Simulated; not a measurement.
# Ca2F12Pb2, PBE: a self-consistent calculation at fixed positions

Program: an electronic-structure code (development build), plane waves with its own PAW datasets. The cell is a known structure type with other elements put in, then strained and with its atoms displaced. It was generated, and needn't be a real material.

## Input

Lengths are in Å, energies in eV and positions fractional. Keys for the starting density, mixing and convergence are left out.

```yaml
crystal:
  lattice:
    - [5.465742, -0.087814, -0.038363]
    - [-0.087814, 5.11319, -0.118949]
    - [-0.065976, -0.204565, 8.740749]
  atoms:
    - { symbol: Ca, position: [0.986514, 0.980392, 0.005911] }
    - { symbol: Ca, position: [0.998538, 0.990287, 0.499074] }
    - { symbol: F, position: [0.205588, 0.207833, 0.254426] }
    - { symbol: F, position: [0.807286, 0.197538, 0.764781] }
    - { symbol: F, position: [0.790477, 0.807565, 0.255347] }
    - { symbol: F, position: [0.201287, 0.809622, 0.758414] }
    - { symbol: F, position: [0.825075, 0.828989, 0.745799] }
    - { symbol: F, position: [0.184548, 0.790431, 0.262099] }
    - { symbol: F, position: [0.195086, 0.19143, 0.757767] }
    - { symbol: F, position: [0.81274, 0.174352, 0.25279] }
    - { symbol: F, position: [0.021188, 0.51323, 0.502007] }
    - { symbol: F, position: [0.504756, 0.009923, 0.994867] }
    - { symbol: F, position: [0.477129, 0.498763, 0.997664] }
    - { symbol: F, position: [0.494488, 0.497257, 0.498131] }
    - { symbol: Pb, position: [0.483327, 0.499025, 0.241181] }
    - { symbol: Pb, position: [0.507223, 0.508722, 0.769371] }
kpoints:
  mp_grid: { grid: [4, 4, 2], shift: [0.0, 0.0, 0.5] }
magnetization:
  spin_polarized: false
scf:
  occupations: { method: fermi_dirac }
  lower_state_search: "off"
hamiltonian:
  pseudopotentials: { kind: paw }
  xc: pbe
basis:
  ecutwfc: 420
```

## Result

- Free energy: -37146.3188 eV per cell, -2321.6449 eV per atom (its zero depends on the PAW datasets)
- Energy extrapolated to zero smearing: -37146.2080 eV per cell
- Valence electrons: 132
- k-points at the start of the run: 16
- Spin: not polarised

Electrons near each atom are the smooth valence density's integral over a sphere (radii in Å: Ca 1.40, F 0.96, Pb 1.40). The spheres may overlap, only waves up to 11 Å⁻¹ are summed, and the values aren't ionic charges.

| Atom | Electrons |
|---|---|
| Ca 1 | 8.21 |
| Ca 2 | 8.24 |
| F 3 | 6.67 |
| F 4 | 6.61 |
| F 5 | 6.63 |
| F 6 | 6.61 |
| F 7 | 6.63 |
| F 8 | 6.66 |
| F 9 | 6.62 |
| F 10 | 6.62 |
| F 11 | 6.61 |
| F 12 | 6.63 |
| F 13 | 6.76 |
| F 14 | 6.64 |
| Pb 15 | 11.86 |
| Pb 16 | 11.85 |

Long-wave Fourier components of the smooth valence density, as its integral over the cell times exp(-iG·r), in electrons:

| h k l | d, Å | Re | Im |
|---|---|---|---|
| 0 0 1 | 8.733 | 2.20 | -0.15 |
| 1 0 0 | 5.463 | -1.29 | -2.17 |
| 0 1 0 | 5.107 | -0.62 | 1.74 |
| 1 0 -1 | 4.665 | -13.9 | 0.61 |
| 1 0 1 | 4.599 | -15.8 | 1.39 |
| 0 1 -1 | 4.502 | 11.3 | -2.56 |
| 0 0 2 | 4.366 | -30.1 | 5.49 |
| 0 1 1 | 4.321 | 11.5 | -0.38 |
| 1 -1 0 | 3.795 | 36.6 | 3.03 |
| 1 1 0 | 3.669 | 35.8 | 7.09 |
| 1 -1 1 | 3.512 | 3.16 | -0.43 |
| 1 -1 -1 | 3.450 | -1.32 | 1.82 |
| 1 1 -1 | 3.438 | -1.41 | -1.30 |
| 1 0 -2 | 3.437 | 0.18 | 0.85 |

This state isn't known to be the ground state.
